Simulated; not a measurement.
# SiAl2B2, r2SCAN: a self-consistent calculation at fixed positions

Program: an electronic-structure code (development build), plane waves with its own PAW datasets. The cell is a known structure type with other elements put in, at an estimated volume. It was generated, and needn't be a real material.

## Input

Lengths are in Å, energies in eV and positions fractional. Keys for the starting density, mixing and convergence are left out.

```yaml
crystal:
  lattice:
    - [1.815413, 3.144384, 0.0]
    - [-1.815413, 3.144384, 0.0]
    - [0.0, 0.0, 6.281419]
  atoms:
    - { symbol: Si, position: [0.0, 0.0, 0.0] }
    - { symbol: Al, position: [0.3333, 0.3334, 0.63] }
    - { symbol: Al, position: [0.6667, 0.6666, 0.37] }
    - { symbol: B, position: [0.3333, 0.3334, 0.27] }
    - { symbol: B, position: [0.6667, 0.6666, 0.73] }
kpoints:
  mp_grid: { grid: [6, 6, 3], shift: [0.0, 0.0, 0.5] }
magnetization:
  spin_polarized: false
scf:
  occupations: { method: cold, width: 0.048 }
  lower_state_search: "off"
hamiltonian:
  pseudopotentials: { kind: paw }
  xc: r2scan
basis:
  ecutwfc: 500
```

## Result

- Free energy: -2029.8411 eV per cell, -405.9682 eV per atom (its zero depends on the PAW datasets)
- Energy extrapolated to zero smearing: -2029.8399 eV per cell
- Valence electrons: 16
- k-points at the start of the run: 34
- Spin: not polarised

Electrons near each atom are the smooth valence density's integral over a sphere (radii in Å: Si 1.40, Al 1.40, B 1.15). The spheres may overlap, only waves up to 11 Å⁻¹ are summed, and the values aren't ionic charges.

| Atom | Electrons |
|---|---|
| Si 1 | 2.75 |
| Al 2 | 2.47 |
| Al 3 | 2.47 |
| B 4 | 2.75 |
| B 5 | 2.75 |

Long-wave Fourier components of the smooth valence density, as its integral over the cell times exp(-iG·r), in electrons:

| h k l | d, Å | Re | Im |
|---|---|---|---|
| 0 0 1 | 6.281 | -0.56 | 0.00 |
| 0 1 0 | 3.144 | -1.05 | 0.00 |
| 1 0 0 | 3.144 | -1.04 | 0.00 |
| 1 1 0 | 3.144 | -1.04 | 0.00 |
| 0 0 2 | 3.141 | -1.95 | 0.00 |
| 0 1 1 | 2.812 | -0.53 | 0.00 |
| 0 1 -1 | 2.812 | 2.97 | 0.00 |
| 1 0 1 | 2.812 | -0.53 | 0.00 |
| 1 0 -1 | 2.812 | 2.97 | 0.00 |
| 1 1 1 | 2.812 | 2.97 | 0.00 |
| 1 1 -1 | 2.812 | -0.53 | 0.00 |
| 0 1 2 | 2.222 | 1.22 | 0.00 |
| 0 1 -2 | 2.222 | 0.30 | 0.00 |
| 1 0 2 | 2.222 | 1.22 | 0.00 |

This state isn't known to be the ground state.
